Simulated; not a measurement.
# LaBi2O4I, PBE: a self-consistent calculation at fixed positions

Program: an electronic-structure code (development build), plane waves with its own PAW datasets. The cell matches entry 1526533 of the Crystallography Open Database, at 0.993 times its volume per atom.

## Input

Lengths are in Å, energies in eV and positions fractional. Keys for the starting density, mixing and convergence are left out.

```yaml
crystal:
  lattice:
    - [3.991831, 0.0, 0.0]
    - [0.0, 3.991831, 0.0]
    - [0.0, 0.0, 9.633872]
  atoms:
    - { symbol: La, position: [0.0, 0.0, 0.0] }
    - { symbol: Bi, position: [0.5, 0.5, 0.7344] }
    - { symbol: Bi, position: [0.5, 0.5, 0.2656] }
    - { symbol: O, position: [0.5, 0.0, 0.847] }
    - { symbol: O, position: [0.0, 0.5, 0.847] }
    - { symbol: O, position: [0.5, 0.0, 0.153] }
    - { symbol: O, position: [0.0, 0.5, 0.153] }
    - { symbol: I, position: [0.0, 0.0, 0.5] }
kpoints:
  mp_grid: { grid: [5, 5, 2], shift: [0.5, 0.5, 0.5] }
magnetization:
  spin_polarized: false
scf:
  occupations: { method: methfessel_paxton, width: 0.1828 }
  lower_state_search: "off"
hamiltonian:
  pseudopotentials: { kind: paw }
  xc: pbe
basis:
  ecutwfc: 420
```

## Result

- Free energy: -40830.9519 eV per cell, -5103.8690 eV per atom (its zero depends on the PAW datasets)
- Energy extrapolated to zero smearing: -40830.9519 eV per cell
- Valence electrons: 82
- k-points at the start of the run: 6
- Spin: not polarised

Electrons near each atom are the smooth valence density's integral over a sphere (radii in Å: La 1.40, Bi 1.40, O 0.95, I 1.40). The spheres may overlap, only waves up to 11 Å⁻¹ are summed, and the values aren't ionic charges.

| Atom | Electrons |
|---|---|
| La 1 | 8.28 |
| Bi 2 | 12.68 |
| Bi 3 | 12.68 |
| O 4 | 5.67 |
| O 5 | 5.67 |
| O 6 | 5.67 |
| O 7 | 5.67 |
| I 8 | 15.13 |

Long-wave Fourier components of the smooth valence density, as its integral over the cell times exp(-iG·r), in electrons:

| h k l | d, Å | Re | Im |
|---|---|---|---|
| 0 0 1 | 9.634 | 4.47 | 0.00 |
| 0 0 2 | 4.817 | -8.71 | 0.00 |
| 0 1 0 | 3.992 | -1.38 | 0.00 |
| 1 0 0 | 3.992 | -1.38 | 0.00 |
| 0 1 1 | 3.688 | -4.37 | 0.00 |
| 0 1 -1 | 3.688 | -4.37 | 0.00 |
| 1 0 1 | 3.688 | -4.37 | 0.00 |
| 1 0 -1 | 3.688 | -4.37 | 0.00 |
| 0 0 3 | 3.211 | -19.5 | 0.00 |
| 0 1 2 | 3.074 | 30.3 | 0.00 |
| 0 1 -2 | 3.074 | 30.3 | 0.00 |
| 1 0 2 | 3.074 | 30.3 | 0.00 |
| 1 0 -2 | 3.074 | 30.3 | 0.00 |
| 1 1 0 | 2.823 | 10.4 | 0.00 |

This state isn't known to be the ground state.
